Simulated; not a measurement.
# LiAl2O6Pb, a composed functional: a self-consistent calculation at fixed positions

Program: an electronic-structure code (development build), plane waves with its own PAW datasets. The cell is a known structure type with other elements put in, at an estimated volume. It was generated, and needn't be a real material.

## Input

Lengths are in Å, energies in eV and positions fractional. Keys for the starting density, mixing and convergence are left out.

```yaml
crystal:
  lattice:
    - [5.247369, 0.0, 0.0]
    - [-2.623685, 4.544359, 0.0]
    - [0.0, 0.0, 7.363446]
  atoms:
    - { symbol: Li, position: [0.0, 0.0, 0.0] }
    - { symbol: Al, position: [0.3333, 0.6667, 0.0] }
    - { symbol: Al, position: [0.6667, 0.3333, 0.0] }
    - { symbol: O, position: [0.0, 0.63615, 0.1334] }
    - { symbol: O, position: [0.36385, 0.36385, 0.1334] }
    - { symbol: O, position: [0.63615, 0.0, 0.1334] }
    - { symbol: O, position: [0.36385, 0.0, 0.8666] }
    - { symbol: O, position: [0.63615, 0.63615, 0.8666] }
    - { symbol: O, position: [0.0, 0.36385, 0.8666] }
    - { symbol: Pb, position: [0.0, 0.0, 0.5] }
kpoints:
  mp_grid: { grid: [2, 2, 1], shift: [0, 0, 0] }
magnetization:
  spin_polarized: false
scf:
  occupations: { method: fermi_dirac }
hamiltonian:
  pseudopotentials: { kind: paw }
  xc:
    exchange: pbe
    correlation: pbe
    exx: { coeff: 0.444, omega: 0.19 }
basis:
  ecutwfc: 420
```

## Result

The hybrid ran on the mesh above. Its free energy and density were then corrected to a 4×4×3 mesh, by adding the change that a PBE run showed between the two meshes.

- Free energy: -16589.7168 eV per cell, -1658.9717 eV per atom (its zero depends on the PAW datasets)
- Valence electrons: 59
- k-points at the start of the run: 3
- Spin: not polarised

Electrons near each atom are the smooth valence density's integral over a sphere (radii in Å: Li 1.40, Al 1.40, O 0.95, Pb 1.40). The spheres may overlap, only waves up to 11 Å⁻¹ are summed, and the values aren't ionic charges.

| Atom | Electrons |
|---|---|
| Li 1 | 3.16 |
| Al 2 | 3.44 |
| Al 3 | 3.44 |
| O 4 | 5.61 |
| O 5 | 5.59 |
| O 6 | 5.61 |
| O 7 | 5.61 |
| O 8 | 5.59 |
| O 9 | 5.61 |
| Pb 10 | 11.48 |

Long-wave Fourier components of the smooth valence density, as its integral over the cell times exp(-iG·r), in electrons:

| h k l | d, Å | Re | Im |
|---|---|---|---|
| 0 0 1 | 7.363 | 18.6 | 0.00 |
| 1 0 0 | 4.544 | 7.62 | 0.00 |
| 0 1 0 | 4.544 | 7.62 | 0.00 |
| 1 -1 0 | 4.544 | 7.52 | 0.00 |
| 1 0 1 | 3.867 | -9.99 | 0.00 |
| 1 0 -1 | 3.867 | -10.0 | 0.00 |
| 0 1 1 | 3.867 | -9.99 | 0.00 |
| 0 1 -1 | 3.867 | -10.0 | 0.00 |
| 1 -1 1 | 3.867 | -10.0 | 0.00 |
| 1 -1 -1 | 3.867 | -10.0 | 0.00 |
| 0 0 2 | 3.682 | 8.72 | 0.00 |
| 1 0 2 | 2.861 | 8.80 | 0.00 |
| 1 0 -2 | 2.861 | 8.75 | 0.00 |
| 0 1 2 | 2.861 | 8.80 | 0.00 |

A later search on this cell and these settings reached a state 39 meV per atom lower, so the state above isn't the ground state.
